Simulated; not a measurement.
# VB2, a composed functional: a self-consistent calculation at fixed positions

Program: an electronic-structure code (development build), plane waves with its own PAW datasets. The cell is a known structure type with other elements put in, at an estimated volume. It was generated, and needn't be a real material.

## Input

Lengths are in Å, energies in eV and positions fractional. Keys for the starting density, mixing and convergence are left out.

```yaml
crystal:
  lattice:
    - [1.438689, 2.491883, 0.0]
    - [-1.438689, 2.491883, 0.0]
    - [0.0, 0.0, 3.215356]
  atoms:
    - { symbol: V, position: [0.0, 0.0, 0.0] }
    - { symbol: B, position: [0.3333, 0.3334, 0.5] }
    - { symbol: B, position: [0.6666, 0.6667, 0.5] }
kpoints:
  mp_grid: { grid: [5, 5, 4], shift: [0, 0, 0] }
magnetization:
  spin_polarized: false
scf:
  occupations: { method: fermi_dirac }
hamiltonian:
  pseudopotentials: { kind: paw }
  xc: { exchange: pbe, correlation: pbe, exx: { coeff: 0.142 } }
basis:
  ecutwfc: 420
```

## Result

The hybrid ran on the mesh above. Its free energy and density were then corrected to a 7×7×6 mesh, by adding the change that a PBE run showed between the two meshes.

- Free energy: -3225.7429 eV per cell, -1075.2476 eV per atom (its zero depends on the PAW datasets)
- Valence electrons: 19
- k-points at the start of the run: 27
- Spin: not polarised

Electrons near each atom are the smooth valence density's integral over a sphere (radii in Å: V 1.40, B 1.15). The spheres may overlap, only waves up to 11 Å⁻¹ are summed, and the values aren't ionic charges.

| Atom | Electrons |
|---|---|
| V 1 | 12.86 |
| B 2 | 3.73 |
| B 3 | 3.73 |

Long-wave Fourier components of the smooth valence density, as its integral over the cell times exp(-iG·r), in electrons:

| h k l | d, Å | Re | Im |
|---|---|---|---|
| 0 0 1 | 3.215 | 5.63 | 0.00 |
| 1 1 0 | 2.492 | 6.07 | 0.00 |
| 0 1 0 | 2.492 | 6.07 | 0.00 |
| 1 0 0 | 2.492 | 6.07 | 0.00 |
| 1 1 1 | 1.970 | 6.07 | 0.00 |
| 1 1 -1 | 1.970 | 6.07 | 0.00 |
| 0 1 1 | 1.970 | 6.07 | 0.00 |
| 0 1 -1 | 1.970 | 6.07 | 0.00 |
| 1 0 1 | 1.970 | 6.07 | 0.00 |
| 1 0 -1 | 1.970 | 6.07 | 0.00 |
| 0 0 2 | 1.608 | 4.57 | 0.00 |
| 1 2 0 | 1.439 | 3.39 | 0.00 |
| 2 1 0 | 1.439 | 3.39 | 0.00 |
| 1 -1 0 | 1.439 | 3.39 | 0.00 |

This state isn't known to be the ground state.
